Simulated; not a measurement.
# DyBr6ErBi2Cl, a composed functional: a self-consistent calculation at fixed positions

Program: an electronic-structure code (development build), plane waves with its own PAW datasets. The cell is a crystal's, with a point defect. It was generated, and needn't be a real material.

## Input

Lengths are in Å, energies in eV and positions fractional. Keys for the starting density, mixing and convergence are left out.

```yaml
crystal:
  lattice:
    - [0.104119, 7.886641, -0.044388]
    - [7.52952, 0.104119, 0.125274]
    - [3.727066, 4.027182, -5.662347]
  atoms:
    - { symbol: Dy, position: [0.003383, 0.006631, 0.99593] }
    - { symbol: Br, position: [0.232737, 0.238655, 0.508573] }
    - { symbol: Br, position: [0.750951, 0.744622, 0.498884] }
    - { symbol: Er, position: [0.497781, 0.497105, 0.996532] }
    - { symbol: Br, position: [0.246522, 0.260369, 0.987468] }
    - { symbol: Br, position: [0.262086, 0.752367, 0.001086] }
    - { symbol: Br, position: [0.74346, 0.745446, 0.001788] }
    - { symbol: Br, position: [0.759668, 0.250937, 0.998629] }
    - { symbol: Bi, position: [0.745404, 0.234769, 0.494222] }
    - { symbol: Bi, position: [0.247622, 0.744704, 0.50568] }
    - { symbol: Cl, position: [0.959312, 0.526585, 0.020946] }
kpoints:
  mp_grid: { grid: [3, 3, 3], shift: [0.5, 0.0, 0.0] }
magnetization:
  spin_polarized: false
scf:
  occupations: { method: fermi_dirac, width: 0.0998 }
  lower_state_search: standard
hamiltonian:
  pseudopotentials: { kind: paw }
  xc: { exchange: r2scan, correlation: pbesol }
basis:
  ecutwfc: 500
```

## Result

- Free energy: -65474.4770 eV per cell, -5952.2252 eV per atom (its zero depends on the PAW datasets)
- Energy extrapolated to zero smearing: -65473.9644 eV per cell
- Valence electrons: 121
- k-points at the start of the run: 14
- Spin: not polarised

Electrons near each atom are the smooth valence density's integral over a sphere (radii in Å: Dy 1.40, Br 1.40, Er 1.40, Bi 1.40, Cl 1.28). The spheres may overlap, only waves up to 11 Å⁻¹ are summed, and the values aren't ionic charges.

| Atom | Electrons |
|---|---|
| Dy 1 | 17.84 |
| Br 2 | 6.13 |
| Br 3 | 6.13 |
| Er 4 | 19.97 |
| Br 5 | 6.23 |
| Br 6 | 6.26 |
| Br 7 | 6.28 |
| Br 8 | 6.28 |
| Bi 9 | 12.56 |
| Bi 10 | 12.56 |
| Cl 11 | 6.37 |

Long-wave Fourier components of the smooth valence density, as its integral over the cell times exp(-iG·r), in electrons:

| h k l | d, Å | Re | Im |
|---|---|---|---|
| 1 0 1 | 6.521 | 4.97 | 0.16 |
| 1 0 0 | 6.449 | 4.07 | 0.90 |
| 0 1 0 | 6.376 | -7.42 | -0.02 |
| 0 1 1 | 6.188 | -9.07 | 0.57 |
| 0 0 1 | 5.700 | 28.3 | 0.73 |
| 1 1 1 | 5.519 | 17.0 | -1.92 |
| 1 -1 0 | 5.371 | 17.2 | 0.18 |
| 1 1 0 | 3.996 | 38.4 | -0.79 |
| 1 -1 1 | 3.972 | 38.3 | 0.30 |
| 2 0 1 | 3.942 | 46.9 | 4.12 |
| 1 1 2 | 3.934 | 38.0 | 1.82 |
| 1 -1 -1 | 3.849 | 38.4 | -3.28 |
| 0 2 1 | 3.762 | 45.5 | 1.37 |
| 1 0 2 | 3.439 | 1.10 | -0.59 |

This state isn't known to be the ground state.
